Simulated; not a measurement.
# Si2Pt2Th, HSE06: a self-consistent calculation at fixed positions

Program: an electronic-structure code (development build), plane waves with its own PAW datasets. The cell matches entry 1538199 of the Crystallography Open Database, at 1.047 times its volume per atom.

## Input

Lengths are in Å, energies in eV and positions fractional. Keys for the starting density, mixing and convergence are left out.

```yaml
crystal:
  lattice:
    - [0.0, 4.32067, 0.0]
    - [4.32067, 0.0, 0.0]
    - [2.160335, 2.160335, -4.967588]
  atoms:
    - { symbol: Si, position: [0.375, 0.375, 0.25] }
    - { symbol: Si, position: [0.625, 0.625, 0.75] }
    - { symbol: Pt, position: [0.75, 0.25, 0.5] }
    - { symbol: Pt, position: [0.25, 0.75, 0.5] }
    - { symbol: Th, position: [0.0, 0.0, 0.0] }
kpoints:
  mp_grid: { grid: [3, 3, 2], shift: [0, 0, 0] }
magnetization:
  spin_polarized: false
scf:
  occupations: { method: cold, width: 0.0186 }
hamiltonian:
  pseudopotentials: { kind: paw }
  xc: hse06
basis:
  ecutwfc: 420
```

## Result

The hybrid ran on the mesh above. Its free energy and density were then corrected to a 5×5×4 mesh, by adding the change that a PBE run showed between the two meshes.

- Free energy: -39564.6834 eV per cell, -7912.9367 eV per atom (its zero depends on the PAW datasets)
- Valence electrons: 56
- k-points at the start of the run: 8
- Spin: not polarised

Electrons near each atom are the smooth valence density's integral over a sphere (radii in Å: Si 1.40, Pt 1.40, Th 1.40). The spheres may overlap, only waves up to 11 Å⁻¹ are summed, and the values aren't ionic charges.

| Atom | Electrons |
|---|---|
| Si 1 | 3.66 |
| Si 2 | 3.66 |
| Pt 3 | 17.23 |
| Pt 4 | 17.23 |
| Th 5 | 8.39 |

Long-wave Fourier components of the smooth valence density, as its integral over the cell times exp(-iG·r), in electrons:

| h k l | d, Å | Re | Im |
|---|---|---|---|
| 0 0 1 | 4.968 | -22.1 | 0.00 |
| 0 1 0 | 3.962 | 3.19 | 0.00 |
| 0 1 1 | 3.962 | 3.19 | 0.00 |
| 1 0 0 | 3.962 | 3.19 | 0.00 |
| 1 0 1 | 3.962 | 3.19 | 0.00 |
| 1 1 1 | 3.055 | -16.2 | 0.00 |
| 1 -1 0 | 3.055 | -16.2 | 0.00 |
| 0 1 2 | 2.628 | 3.59 | 0.00 |
| 0 1 -1 | 2.628 | 3.59 | 0.00 |
| 1 0 2 | 2.628 | 3.59 | 0.00 |
| 1 0 -1 | 2.628 | 3.59 | 0.00 |
| 1 1 0 | 2.602 | 21.4 | 0.00 |
| 1 1 2 | 2.602 | 21.4 | 0.00 |
| 1 -1 1 | 2.602 | 21.4 | 0.00 |

This state isn't known to be the ground state.
